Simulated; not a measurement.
# Gd2Sn4P4, a composed functional: a self-consistent calculation at fixed positions

Program: an electronic-structure code (development build), plane waves with its own PAW datasets. The cell is a known structure type with other elements put in, at an estimated volume. It was generated, and needn't be a real material.

## Input

Lengths are in Å, energies in eV and positions fractional. Keys for the starting density, mixing and convergence are left out.

```yaml
crystal:
  lattice:
    - [4.046572, 0.0, 0.0]
    - [-2.023286, 3.504439, 0.0]
    - [0.0, 0.0, 17.438447]
  atoms:
    - { symbol: Gd, position: [0.0, 0.0, 0.0] }
    - { symbol: Gd, position: [0.0, 0.0, 0.5] }
    - { symbol: Sn, position: [0.6667, 0.3333, 0.17155] }
    - { symbol: Sn, position: [0.3334, 0.6667, 0.67155] }
    - { symbol: Sn, position: [0.6667, 0.3333, 0.32845] }
    - { symbol: Sn, position: [0.3333, 0.6666, 0.82845] }
    - { symbol: P, position: [0.3333, 0.6667, 0.10706] }
    - { symbol: P, position: [0.6666, 0.3333, 0.60706] }
    - { symbol: P, position: [0.3333, 0.6667, 0.39294] }
    - { symbol: P, position: [0.6667, 0.3334, 0.89294] }
kpoints:
  mp_grid: { grid: [5, 5, 1], shift: [0.0, 0.0, 0.5] }
magnetization:
  spin_polarized: false
scf:
  occupations: { method: fermi_dirac }
  lower_state_search: "off"
hamiltonian:
  pseudopotentials: { kind: paw }
  xc: { exchange: b88, correlation: lda }
basis:
  ecutwfc: 420
```

## Result

- Free energy: -46361.8359 eV per cell, -4636.1836 eV per atom (its zero depends on the PAW datasets)
- Energy extrapolated to zero smearing: -46361.5545 eV per cell
- Valence electrons: 112
- k-points at the start of the run: 9
- Spin: not polarised

Electrons near each atom are the smooth valence density's integral over a sphere (radii in Å: Gd 1.40, Sn 1.40, P 1.39). The spheres may overlap, only waves up to 11 Å⁻¹ are summed, and the values aren't ionic charges.

| Atom | Electrons |
|---|---|
| Gd 1 | 15.90 |
| Gd 2 | 15.90 |
| Sn 3 | 12.41 |
| Sn 4 | 12.40 |
| Sn 5 | 12.41 |
| Sn 6 | 12.40 |
| P 7 | 4.68 |
| P 8 | 4.68 |
| P 9 | 4.68 |
| P 10 | 4.68 |

Long-wave Fourier components of the smooth valence density, as its integral over the cell times exp(-iG·r), in electrons:

| h k l | d, Å | Re | Im |
|---|---|---|---|
| 0 0 2 | 8.719 | 8.71 | 0.00 |
| 0 0 4 | 4.360 | -0.76 | 0.00 |
| 1 0 0 | 3.504 | 0.30 | 0.00 |
| 0 1 0 | 3.504 | 0.30 | 0.00 |
| 1 -1 0 | 3.504 | 0.29 | 0.00 |
| 1 0 1 | 3.436 | 22.6 | -0.01 |
| 1 0 -1 | 3.436 | -22.6 | 0.00 |
| 0 1 1 | 3.436 | -22.6 | -0.01 |
| 0 1 -1 | 3.436 | 22.6 | 0.00 |
| 1 -1 1 | 3.436 | -22.6 | 0.01 |
| 1 -1 -1 | 3.436 | 22.6 | -0.01 |
| 1 0 2 | 3.252 | 31.3 | 0.00 |
| 1 0 -2 | 3.252 | 31.3 | -0.01 |
| 0 1 2 | 3.252 | 31.3 | 0.00 |

This state isn't known to be the ground state.
